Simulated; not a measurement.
# O8W2Re2, LDA: a self-consistent calculation at fixed positions

Program: an electronic-structure code (development build), plane waves with its own PAW datasets. The cell is a known structure type with other elements put in, at an estimated volume. It was generated, and needn't be a real material.

## Input

Lengths are in Å, energies in eV and positions fractional. Keys for the starting density, mixing and convergence are left out.

```yaml
crystal:
  lattice:
    - [4.72780019, 2.88124566, 0.0]
    - [4.72780019, -2.88124566, 0.0]
    - [0.16199812, 0.0, -4.66222667]
  atoms:
    - { symbol: O, position: [0.1249, 0.1249, 0.218], spin: 0.0 }
    - { symbol: O, position: [0.8751, 0.8751, 0.782], spin: 0.0 }
    - { symbol: W, position: [0.253, 0.253, 0.495], spin: 1.0 }
    - { symbol: W, position: [0.747, 0.747, 0.505], spin: 1.0 }
    - { symbol: O, position: [0.3786, 0.918, 0.7067], spin: 0.0 }
    - { symbol: O, position: [0.082, 0.6214, 0.2933], spin: 0.0 }
    - { symbol: O, position: [0.6214, 0.082, 0.2933], spin: 0.0 }
    - { symbol: O, position: [0.918, 0.3786, 0.7067], spin: 0.0 }
    - { symbol: O, position: [0.4104, 0.4104, 0.755], spin: 0.0 }
    - { symbol: O, position: [0.5896, 0.5896, 0.245], spin: 0.0 }
    - { symbol: Re, position: [0.7737, 0.2263, 0.0], spin: 2.0 }
    - { symbol: Re, position: [0.2263, 0.7737, 0.0], spin: 2.0 }
kpoints:
  mp_grid: { grid: [4, 4, 4], shift: [0.0, 0.0, 0.5] }
magnetization:
  spin_polarized: true
scf:
  occupations: { method: fermi_dirac }
hamiltonian:
  pseudopotentials: { kind: paw }
  xc: lda
basis:
  ecutwfc: 420
```

## Result

- Free energy: -45916.0486 eV per cell, -3826.3374 eV per atom (its zero depends on the PAW datasets)
- Energy extrapolated to zero smearing: -45915.9384 eV per cell
- Valence electrons: 106
- k-points at the start of the run: 20
- Spin: collinear, with every site's spin moment under 0.01 μB

Electrons near each atom are the smooth valence density's integral over a sphere (radii in Å: O 0.95, W 1.40, Re 1.40). The spheres may overlap, only waves up to 11 Å⁻¹ are summed, and the values aren't ionic charges.

| Atom | Electrons |
|---|---|
| O 1 | 5.87 |
| O 2 | 5.87 |
| W 3 | 13.75 |
| W 4 | 13.75 |
| O 5 | 5.89 |
| O 6 | 5.89 |
| O 7 | 5.89 |
| O 8 | 5.89 |
| O 9 | 5.72 |
| O 10 | 5.72 |
| Re 11 | 14.24 |
| Re 12 | 14.24 |

Long-wave Fourier components of the smooth valence density, as its integral over the cell times exp(-iG·r), in electrons:

| h k l | d, Å | Re | Im |
|---|---|---|---|
| 1 0 0 | 4.920 | 3.16 | 0.00 |
| 0 1 0 | 4.920 | 3.16 | 0.00 |
| 1 1 0 | 4.725 | 0.52 | 0.00 |
| 0 0 1 | 4.662 | -1.22 | 0.00 |
| 0 1 1 | 3.415 | 3.66 | 0.00 |
| 1 0 1 | 3.415 | 3.66 | 0.00 |
| 1 1 1 | 3.378 | 35.7 | 0.00 |
| 0 1 -1 | 3.354 | 3.94 | 0.00 |
| 1 0 -1 | 3.354 | 3.94 | 0.00 |
| 1 1 -1 | 3.263 | 35.1 | 0.00 |
| 1 -1 0 | 2.881 | -0.48 | 0.00 |
| 2 1 0 | 2.764 | -3.86 | 0.00 |
| 1 2 0 | 2.764 | -3.86 | 0.00 |
| 2 0 0 | 2.460 | -16.0 | 0.00 |

This state isn't known to be the ground state.
